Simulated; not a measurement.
# N3CBe4Ca2, a composed functional: a self-consistent calculation at fixed positions

Program: an electronic-structure code (development build), plane waves with its own PAW datasets. The cell is a crystal's, with a point defect. It was generated, and needn't be a real material.

## Input

Lengths are in Å, energies in eV and positions fractional. Keys for the starting density, mixing and convergence are left out.

```yaml
crystal:
  lattice:
    - [-2.971767, 2.825517, 3.555995]
    - [2.872244, -2.817195, 3.468815]
    - [2.929593, 2.775021, -3.549268]
  atoms:
    - { symbol: "N", position: [0.300193, 0.820148, 0.146872] }
    - { symbol: C, position: [0.853928, 0.657189, 0.516194] }
    - { symbol: "N", position: [0.660551, 0.154981, 0.819544] }
    - { symbol: "N", position: [0.177572, 0.333767, 0.498712] }
    - { symbol: Be, position: [0.891615, 0.379392, 0.315276] }
    - { symbol: Be, position: [0.37088, 0.135678, 0.516443] }
    - { symbol: Be, position: [0.144876, 0.623423, 0.723515] }
    - { symbol: Be, position: [0.627615, 0.880017, 0.507543] }
    - { symbol: Ca, position: [0.25194, 0.24034, 0.003673] }
    - { symbol: Ca, position: [0.727212, 0.733699, 0.98343] }
kpoints:
  mp_grid: { grid: [4, 4, 5], shift: [0.5, 0.0, 0.0] }
magnetization:
  spin_polarized: false
scf:
  occupations: { method: fermi_dirac }
  lower_state_search: "off"
hamiltonian:
  pseudopotentials: { kind: paw }
  xc:
    exchange: { pbe: { weight: 1.0, kappa: 0.635, mu: 0.252 } }
    correlation: pbesol
basis:
  ecutwfc: 420
```

## Result

- Free energy: -5442.6250 eV per cell, -544.2625 eV per atom (its zero depends on the PAW datasets)
- Energy extrapolated to zero smearing: -5442.5800 eV per cell
- Valence electrons: 47
- k-points at the start of the run: 40
- Spin: not polarised

Electrons near each atom are the smooth valence density's integral over a sphere (radii in Å: N 1.02, C 1.06, Be 1.31, Ca 1.40). The spheres may overlap, only waves up to 11 Å⁻¹ are summed, and the values aren't ionic charges.

| Atom | Electrons |
|---|---|
| N 1 | 4.86 |
| C 2 | 4.03 |
| N 3 | 4.95 |
| N 4 | 5.15 |
| Be 5 | 3.94 |
| Be 6 | 3.70 |
| Be 7 | 4.05 |
| Be 8 | 3.20 |
| Ca 9 | 8.50 |
| Ca 10 | 8.50 |

Long-wave Fourier components of the smooth valence density, as its integral over the cell times exp(-iG·r), in electrons:

| h k l | d, Å | Re | Im |
|---|---|---|---|
| 1 0 -1 | 4.535 | 0.50 | 1.24 |
| 0 1 0 | 4.412 | -0.16 | -0.73 |
| 1 0 0 | 4.383 | -0.78 | -1.99 |
| 0 1 -1 | 4.374 | 1.09 | 1.42 |
| 1 -1 0 | 4.059 | 6.96 | 0.06 |
| 0 0 1 | 3.999 | 8.17 | 1.57 |
| 1 1 -1 | 3.511 | 5.31 | -0.79 |
| 1 -1 -1 | 2.900 | 5.22 | -1.01 |
| 1 -1 1 | 2.800 | 4.62 | -0.91 |
| 2 0 -1 | 2.684 | -14.3 | -1.20 |
| 1 1 -2 | 2.662 | -14.0 | -0.92 |
| 0 2 -1 | 2.628 | -14.7 | -2.36 |
| 1 1 0 | 2.616 | -12.5 | -0.28 |
| 2 -1 -1 | 2.451 | -7.92 | 0.66 |

This state isn't known to be the ground state.
